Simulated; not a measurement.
# Cd4Pd4Eu4, PBE: a self-consistent calculation at fixed positions

Program: an electronic-structure code (development build), plane waves with its own PAW datasets. The cell is strained, with displaced atoms. It was generated, and needn't be a real material.

## Input

Lengths are in Å, energies in eV and positions fractional. Keys for the starting density, mixing and convergence are left out.

```yaml
crystal:
  lattice:
    - [7.477996, 0.015071, 0.015115]
    - [0.008886, 4.396178, -0.033569]
    - [0.017502, -0.065925, 8.746385]
  atoms:
    - { symbol: Cd, position: [0.145785, 0.307938, 0.067465] }
    - { symbol: Cd, position: [0.351359, 0.723998, 0.542603] }
    - { symbol: Cd, position: [0.630835, 0.203742, 0.436891] }
    - { symbol: Cd, position: [0.874384, 0.753803, 0.914574] }
    - { symbol: Pd, position: [0.290196, 0.301886, 0.379393] }
    - { symbol: Pd, position: [0.237234, 0.780667, 0.89387] }
    - { symbol: Pd, position: [0.773789, 0.273707, 0.10624] }
    - { symbol: Pd, position: [0.728474, 0.764012, 0.62971] }
    - { symbol: Eu, position: [0.032483, 0.264274, 0.673121] }
    - { symbol: Eu, position: [0.450145, 0.717417, 0.172437] }
    - { symbol: Eu, position: [0.55236, 0.236428, 0.813881] }
    - { symbol: Eu, position: [0.959028, 0.773679, 0.326108] }
kpoints:
  mp_grid: { grid: [3, 4, 2], shift: [0.0, 0.0, 0.0] }
magnetization:
  spin_polarized: false
scf:
  occupations: { method: fermi_dirac }
  lower_state_search: "off"
hamiltonian:
  pseudopotentials: { kind: paw }
  xc: pbe
basis:
  ecutwfc: 420
```

## Result

- Free energy: -95954.8933 eV per cell, -7996.2411 eV per atom (its zero depends on the PAW datasets)
- Energy extrapolated to zero smearing: -95953.0986 eV per cell
- Valence electrons: 220
- k-points at the start of the run: 14
- Spin: not polarised

Electrons near each atom are the smooth valence density's integral over a sphere (radii in Å: Cd 1.40, Pd 1.40, Eu 1.40). The spheres may overlap, only waves up to 11 Å⁻¹ are summed, and the values aren't ionic charges.

| Atom | Electrons |
|---|---|
| Cd 1 | 18.84 |
| Cd 2 | 18.93 |
| Cd 3 | 18.84 |
| Cd 4 | 18.85 |
| Pd 5 | 17.43 |
| Pd 6 | 17.27 |
| Pd 7 | 17.22 |
| Pd 8 | 17.31 |
| Eu 9 | 14.69 |
| Eu 10 | 14.74 |
| Eu 11 | 14.71 |
| Eu 12 | 14.67 |

Long-wave Fourier components of the smooth valence density, as its integral over the cell times exp(-iG·r), in electrons:

| h k l | d, Å | Re | Im |
|---|---|---|---|
| 0 0 1 | 8.746 | -0.50 | 0.81 |
| 1 0 0 | 7.478 | -1.17 | -1.61 |
| 1 0 1 | 5.695 | 16.6 | 3.46 |
| 1 0 -1 | 5.672 | 33.1 | -4.55 |
| 0 1 0 | 4.396 | -6.95 | 1.84 |
| 0 0 2 | 4.373 | 20.8 | 3.98 |
| 0 1 -1 | 3.952 | 13.7 | -7.61 |
| 0 1 1 | 3.904 | -22.9 | 7.47 |
| 1 1 0 | 3.796 | 1.57 | 15.9 |
| 1 -1 0 | 3.783 | -5.21 | 8.92 |
| 1 0 2 | 3.781 | 7.67 | -9.86 |
| 1 0 -2 | 3.768 | -12.2 | -6.38 |
| 2 0 0 | 3.739 | -22.4 | 5.48 |
| 1 1 -1 | 3.497 | -3.16 | -4.75 |

This state isn't known to be the ground state.
